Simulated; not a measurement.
# Au4Li2P8, r2SCAN: a self-consistent calculation at fixed positions

Program: an electronic-structure code (development build), plane waves with its own PAW datasets. The cell is a known structure type with other elements put in, at an estimated volume. It was generated, and needn't be a real material.

## Input

Lengths are in Å, energies in eV and positions fractional. Keys for the starting density, mixing and convergence are left out.

```yaml
crystal:
  lattice:
    - [-3.049205, 4.14867, 0.0]
    - [3.049205, 0.0, 10.220317]
    - [3.049205, 4.14867, 0.0]
  atoms:
    - { symbol: Au, position: [0.28814, 0.57628, 0.96186] }
    - { symbol: Au, position: [0.96186, 0.92372, 0.28814] }
    - { symbol: Au, position: [0.71186, 0.42372, 0.03814] }
    - { symbol: Au, position: [0.03814, 0.07628, 0.71186] }
    - { symbol: Li, position: [0.125, 0.25, 0.125] }
    - { symbol: Li, position: [0.875, 0.75, 0.875] }
    - { symbol: P, position: [0.11932, 0.59446, 0.39906] }
    - { symbol: P, position: [0.47514, 0.59446, 0.50648] }
    - { symbol: P, position: [0.50648, 0.90554, 0.47514] }
    - { symbol: P, position: [0.39906, 0.90554, 0.11932] }
    - { symbol: P, position: [0.88068, 0.40554, 0.60094] }
    - { symbol: P, position: [0.52486, 0.40554, 0.49352] }
    - { symbol: P, position: [0.49352, 0.09446, 0.52486] }
    - { symbol: P, position: [0.60094, 0.09446, 0.88068] }
kpoints:
  mp_grid: { grid: [4, 2, 4], shift: [0.5, 0.5, 0.5] }
magnetization:
  spin_polarized: false
scf:
  occupations: { method: fermi_dirac }
  lower_state_search: "off"
hamiltonian:
  pseudopotentials: { kind: paw }
  xc: r2scan
basis:
  ecutwfc: 500
```

## Result

- Free energy: -59136.5385 eV per cell, -4224.0385 eV per atom (its zero depends on the PAW datasets)
- Energy extrapolated to zero smearing: -59136.4447 eV per cell
- Valence electrons: 122
- k-points at the start of the run: 10
- Spin: not polarised

Electrons near each atom are the smooth valence density's integral over a sphere (radii in Å: Au 1.40, Li 1.40, P 1.39). The spheres may overlap, only waves up to 11 Å⁻¹ are summed, and the values aren't ionic charges.

| Atom | Electrons |
|---|---|
| Au 1 | 18.21 |
| Au 2 | 18.21 |
| Au 3 | 18.21 |
| Au 4 | 18.21 |
| Li 5 | 2.27 |
| Li 6 | 2.27 |
| P 7 | 5.28 |
| P 8 | 5.28 |
| P 9 | 5.28 |
| P 10 | 5.28 |
| P 11 | 5.28 |
| P 12 | 5.28 |
| P 13 | 5.28 |
| P 14 | 5.28 |

Long-wave Fourier components of the smooth valence density, as its integral over the cell times exp(-iG·r), in electrons:

| h k l | d, Å | Re | Im |
|---|---|---|---|
| 0 2 0 | 5.110 | 42.3 | 0.00 |
| 0 0 1 | 4.778 | 12.1 | 0.00 |
| 0 1 1 | 4.778 | -12.1 | 0.00 |
| 1 0 0 | 4.778 | 12.1 | 0.00 |
| 1 -1 0 | 4.778 | 12.1 | 0.00 |
| 0 1 -1 | 3.986 | -34.6 | 0.00 |
| 0 2 1 | 3.986 | 34.6 | 0.00 |
| 1 1 0 | 3.986 | 34.6 | 0.00 |
| 1 -2 0 | 3.986 | 34.6 | 0.00 |
| 1 1 1 | 3.844 | 20.6 | 0.00 |
| 1 -1 1 | 3.844 | -20.6 | 0.00 |
| 0 3 1 | 3.143 | 20.4 | 0.00 |
| 0 2 -1 | 3.143 | -20.4 | 0.00 |
| 1 2 0 | 3.143 | -20.4 | 0.00 |

This state isn't known to be the ground state.
